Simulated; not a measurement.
# Y2Zn2LaB6, PBE: a self-consistent calculation at fixed positions

Program: an electronic-structure code (development build), plane waves with its own PAW datasets. The cell is a stack of two films. It was generated, and needn't be a real material.

## Input

Lengths are in Å, energies in eV and positions fractional. Keys for the starting density, mixing and convergence are left out.

```yaml
crystal:
  lattice:
    - [3.992764, -0.001925, 0.026674]
    - [-0.001925, 3.89835, 0.003636]
    - [0.080913, 0.011029, 11.97055]
  atoms:
    - { symbol: "Y", position: [0.497587, 0.013274, 0.197666] }
    - { symbol: "Y", position: [0.509921, 0.003122, 0.448346] }
    - { symbol: Zn, position: [0.995956, 0.501732, 0.065377] }
    - { symbol: Zn, position: [0.995615, 0.499263, 0.319026] }
    - { symbol: La, position: [0.870217, 0.214813, 0.698906] }
    - { symbol: B, position: [0.370076, 0.438397, 0.903188] }
    - { symbol: B, position: [0.380967, 0.039488, 0.910437] }
    - { symbol: B, position: [0.401668, 0.721817, 0.783415] }
    - { symbol: B, position: [0.375557, 0.72409, 0.618974] }
    - { symbol: B, position: [0.084733, 0.724876, 0.906921] }
    - { symbol: B, position: [0.66327, 0.736002, 0.905485] }
kpoints:
  mp_grid: { grid: [5, 5, 2], shift: [0.0, 0.0, 0.5] }
magnetization:
  spin_polarized: false
scf:
  occupations: { method: methfessel_paxton, width: 0.2581 }
  lower_state_search: "off"
hamiltonian:
  pseudopotentials: { kind: paw }
  xc: pbe
basis:
  ecutwfc: 420
```

## Result

- Free energy: -21518.4970 eV per cell, -1956.2270 eV per atom (its zero depends on the PAW datasets)
- Energy extrapolated to zero smearing: -21518.4944 eV per cell
- Valence electrons: 75
- k-points at the start of the run: 25
- Spin: not polarised

Electrons near each atom are the smooth valence density's integral over a sphere (radii in Å: Y 1.40, Zn 1.40, La 1.40, B 1.15). The spheres may overlap, only waves up to 11 Å⁻¹ are summed, and the values aren't ionic charges.

| Atom | Electrons |
|---|---|
| Y 1 | 8.84 |
| Y 2 | 8.95 |
| Zn 3 | 11.21 |
| Zn 4 | 11.16 |
| La 5 | 8.17 |
| B 6 | 3.68 |
| B 7 | 3.46 |
| B 8 | 3.00 |
| B 9 | 2.57 |
| B 10 | 3.49 |
| B 11 | 3.47 |

Long-wave Fourier components of the smooth valence density, as its integral over the cell times exp(-iG·r), in electrons:

| h k l | d, Å | Re | Im |
|---|---|---|---|
| 0 0 1 | 11.970 | 4.11 | -7.55 |
| 0 0 2 | 5.985 | -4.37 | 3.15 |
| 1 0 0 | 3.993 | 4.43 | 0.49 |
| 0 0 3 | 3.990 | 6.47 | -3.70 |
| 0 1 0 | 3.898 | -5.44 | 0.20 |
| 1 0 1 | 3.803 | 6.25 | -6.40 |
| 1 0 -1 | 3.772 | 7.09 | 1.56 |
| 0 1 1 | 3.709 | -9.07 | 7.18 |
| 0 1 -1 | 3.705 | -9.26 | -1.83 |
| 1 0 2 | 3.342 | 0.60 | -5.05 |
| 1 0 -2 | 3.301 | -4.45 | 0.22 |
| 0 1 2 | 3.269 | -4.56 | 2.55 |
| 0 1 -2 | 3.264 | 2.97 | 4.67 |
| 0 0 4 | 2.992 | -2.74 | -0.06 |

This state isn't known to be the ground state.
